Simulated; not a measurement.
# Na3O8Co2Ge2, PBE: a self-consistent calculation at fixed positions

Program: an electronic-structure code (development build), plane waves with its own PAW datasets. The cell is a crystal's, with a point defect. It was generated, and needn't be a real material.

## Input

Lengths are in Å, energies in eV and positions fractional. Keys for the starting density, mixing and convergence are left out.

```yaml
crystal:
  lattice:
    - [5.406652, -0.004163, 0.08245]
    - [-0.006645, 7.36553, -0.04374]
    - [0.086754, -0.034149, 5.770804]
  atoms:
    - { symbol: Na, position: [0.470518, 0.252307, 0.325738] }
    - { symbol: Na, position: [0.020391, 0.744876, 0.685676] }
    - { symbol: O, position: [0.931718, 0.240883, 0.372113] }
    - { symbol: O, position: [0.433883, 0.723294, 0.603429] }
    - { symbol: O, position: [0.426426, 0.542227, 0.150345] }
    - { symbol: O, position: [0.927455, 0.053132, 0.851968] }
    - { symbol: O, position: [0.351662, 0.975989, 0.231909] }
    - { symbol: O, position: [0.874663, 0.451554, 0.798956] }
    - { symbol: Na, position: [0.477529, 0.97744, 0.823094] }
    - { symbol: Co, position: [0.989612, 0.9897, 0.215303] }
    - { symbol: Co, position: [0.495587, 0.507083, 0.839266] }
    - { symbol: O, position: [0.823904, 0.762201, 0.309777] }
    - { symbol: O, position: [0.332704, 0.262892, 0.716691] }
    - { symbol: Ge, position: [0.03891, 0.243686, 0.695789] }
    - { symbol: Ge, position: [0.524784, 0.758607, 0.302165] }
kpoints:
  mp_grid: { grid: [4, 3, 3], shift: [0.0, 0.5, 0.0] }
magnetization:
  spin_polarized: false
scf:
  occupations: { method: cold, width: 0.0898 }
  lower_state_search: "off"
hamiltonian:
  pseudopotentials: { kind: paw }
  xc: pbe
basis:
  ecutwfc: 420
```

## Result

- Free energy: -27836.5359 eV per cell, -1855.7691 eV per atom (its zero depends on the PAW datasets)
- Energy extrapolated to zero smearing: -27836.5303 eV per cell
- Valence electrons: 137
- k-points at the start of the run: 19
- Spin: not polarised

Electrons near each atom are the smooth valence density's integral over a sphere (radii in Å: Na 1.40, O 0.95, Co 1.39, Ge 1.40). The spheres may overlap, only waves up to 11 Å⁻¹ are summed, and the values aren't ionic charges.

| Atom | Electrons |
|---|---|
| Na 1 | 8.37 |
| Na 2 | 8.31 |
| O 3 | 5.51 |
| O 4 | 5.67 |
| O 5 | 5.61 |
| O 6 | 5.65 |
| O 7 | 5.62 |
| O 8 | 5.58 |
| Na 9 | 8.37 |
| Co 10 | 16.45 |
| Co 11 | 16.50 |
| O 12 | 5.80 |
| O 13 | 5.84 |
| Ge 14 | 14.82 |
| Ge 15 | 14.66 |

Long-wave Fourier components of the smooth valence density, as its integral over the cell times exp(-iG·r), in electrons:

| h k l | d, Å | Re | Im |
|---|---|---|---|
| 0 1 0 | 7.365 | 8.37 | 1.51 |
| 0 0 1 | 5.769 | -2.46 | 4.74 |
| 1 0 0 | 5.405 | -7.52 | -4.35 |
| 0 1 -1 | 4.568 | -17.1 | 23.0 |
| 0 1 1 | 4.516 | 13.1 | -23.7 |
| 1 -1 0 | 4.360 | 31.3 | 15.0 |
| 1 1 0 | 4.354 | 18.1 | -18.6 |
| 1 0 1 | 4.005 | -0.11 | 5.15 |
| 1 0 -1 | 3.886 | -12.1 | -3.19 |
| 0 2 0 | 3.683 | -3.65 | 0.59 |
| 1 -1 1 | 3.532 | 6.51 | -11.9 |
| 1 1 1 | 3.505 | 14.5 | -1.97 |
| 1 1 -1 | 3.447 | 9.50 | 9.55 |
| 1 -1 -1 | 3.427 | 8.20 | 5.66 |

This state isn't known to be the ground state.
